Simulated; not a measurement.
# Re2Ge2Si2, a composed functional: a self-consistent calculation at fixed positions

Program: an electronic-structure code (development build), plane waves with its own PAW datasets. The cell is a known structure type with other elements put in, at an estimated volume. It was generated, and needn't be a real material.

## Input

Lengths are in Å, energies in eV and positions fractional. Keys for the starting density, mixing and convergence are left out.

```yaml
crystal:
  lattice:
    - [3.24562, 0.0, 0.0]
    - [0.0, 3.24562, 0.0]
    - [0.0, 0.0, 8.183652]
  atoms:
    - { symbol: Re, position: [0.75, 0.75, 0.73063] }
    - { symbol: Re, position: [0.25, 0.25, 0.26937] }
    - { symbol: Ge, position: [0.25, 0.25, 0.9146] }
    - { symbol: Ge, position: [0.75, 0.75, 0.0854] }
    - { symbol: Si, position: [0.75, 0.75, 0.4152] }
    - { symbol: Si, position: [0.25, 0.25, 0.5848] }
kpoints:
  mp_grid: { grid: [4, 4, 1], shift: [0, 0, 0] }
magnetization:
  spin_polarized: false
scf:
  occupations: { method: fermi_dirac }
hamiltonian:
  pseudopotentials: { kind: paw }
  xc: { preset: r2scan0, exx: 0.267 }
basis:
  ecutwfc: 500
```

## Result

The hybrid ran on the mesh above. Its free energy and density were then corrected to a 6×6×3 mesh, by adding the change that an r2SCAN run showed between the two meshes.

- Free energy: -31634.3960 eV per cell, -5272.3993 eV per atom (its zero depends on the PAW datasets)
- Valence electrons: 66
- k-points at the start of the run: 6
- Spin: not polarised

Electrons near each atom are the smooth valence density's integral over a sphere (radii in Å: Re 1.40, Ge 1.40, Si 1.40). The spheres may overlap, only waves up to 11 Å⁻¹ are summed, and the values aren't ionic charges.

| Atom | Electrons |
|---|---|
| Re 1 | 13.85 |
| Re 2 | 13.85 |
| Ge 3 | 13.22 |
| Ge 4 | 13.22 |
| Si 5 | 3.79 |
| Si 6 | 3.79 |

Long-wave Fourier components of the smooth valence density, as its integral over the cell times exp(-iG·r), in electrons:

| h k l | d, Å | Re | Im |
|---|---|---|---|
| 0 0 1 | 8.184 | 13.4 | 0.00 |
| 0 0 2 | 4.092 | -8.12 | 0.00 |
| 0 1 1 | 3.017 | -5.51 | 0.00 |
| 0 1 -1 | 3.017 | 5.51 | 0.00 |
| 1 0 1 | 3.017 | -5.51 | 0.00 |
| 1 0 -1 | 3.017 | 5.51 | 0.00 |
| 0 0 3 | 2.728 | 4.76 | 0.00 |
| 0 1 2 | 2.543 | 17.7 | 0.00 |
| 0 1 -2 | 2.543 | -17.7 | 0.00 |
| 1 0 2 | 2.543 | 17.7 | 0.00 |
| 1 0 -2 | 2.543 | -17.7 | 0.00 |
| 1 1 0 | 2.295 | -28.3 | 0.00 |
| 1 -1 0 | 2.295 | 28.3 | 0.00 |
| 1 1 1 | 2.210 | -11.9 | 0.00 |

This state isn't known to be the ground state.
